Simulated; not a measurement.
# NdLiGa3, a composed functional: a self-consistent calculation at fixed positions

Program: an electronic-structure code (development build), plane waves with its own PAW datasets. The cell is a known structure type with other elements put in, at an estimated volume. It was generated, and needn't be a real material.

## Input

Lengths are in Å, energies in eV and positions fractional. Keys for the starting density, mixing and convergence are left out.

```yaml
crystal:
  lattice:
    - [0.0, 4.151044, 0.0]
    - [4.151044, 0.0, 0.0]
    - [2.075522, 2.075522, -5.154512]
  atoms:
    - { symbol: Nd, position: [0.5691, 0.5691, 0.8618] }
    - { symbol: Li, position: [0.1834, 0.1834, 0.6332] }
    - { symbol: Ga, position: [0.9558, 0.9558, 0.0884] }
    - { symbol: Ga, position: [0.8197, 0.3197, 0.3606] }
    - { symbol: Ga, position: [0.3197, 0.8197, 0.3606] }
kpoints:
  mp_grid: { grid: [5, 5, 4], shift: [0.0, 0.0, 0.0] }
magnetization:
  spin_polarized: false
scf:
  occupations: { method: fermi_dirac }
  lower_state_search: standard
hamiltonian:
  pseudopotentials: { kind: paw }
  xc: { exchange: r2scan, correlation: pbe }
basis:
  ecutwfc: 500
```

## Result

- Free energy: -18917.8818 eV per cell, -3783.5764 eV per atom (its zero depends on the PAW datasets)
- Energy extrapolated to zero smearing: -18917.7013 eV per cell
- Valence electrons: 56
- k-points at the start of the run: 51 (the crystal's symmetry wasn't imposed)
- Spin: not polarised

Electrons near each atom are the smooth valence density's integral over a sphere (radii in Å: Nd 1.40, Li 1.40, Ga 1.40). The spheres may overlap, only waves up to 11 Å⁻¹ are summed, and the values aren't ionic charges.

| Atom | Electrons |
|---|---|
| Nd 1 | 11.47 |
| Li 2 | 3.32 |
| Ga 3 | 12.46 |
| Ga 4 | 12.26 |
| Ga 5 | 12.27 |

Long-wave Fourier components of the smooth valence density, as its integral over the cell times exp(-iG·r), in electrons:

| h k l | d, Å | Re | Im |
|---|---|---|---|
| 0 0 1 | 5.154 | 0.22 | -13.4 |
| 0 1 0 | 3.851 | 3.10 | 4.35 |
| 0 1 1 | 3.851 | 3.10 | -4.35 |
| 1 0 0 | 3.851 | 3.11 | 4.35 |
| 1 0 1 | 3.851 | 3.10 | -4.35 |
| 1 1 1 | 2.935 | -0.92 | 0.00 |
| 1 -1 0 | 2.935 | -0.92 | 0.00 |
| 0 1 2 | 2.647 | 2.59 | -12.1 |
| 0 1 -1 | 2.647 | 2.59 | 12.1 |
| 1 0 2 | 2.647 | 2.59 | -12.1 |
| 1 0 -1 | 2.647 | 2.59 | 12.0 |
| 0 0 2 | 2.577 | -0.20 | 12.2 |
| 1 1 0 | 2.551 | 19.8 | -13.5 |
| 1 1 2 | 2.551 | 19.8 | 13.5 |

This state isn't known to be the ground state.
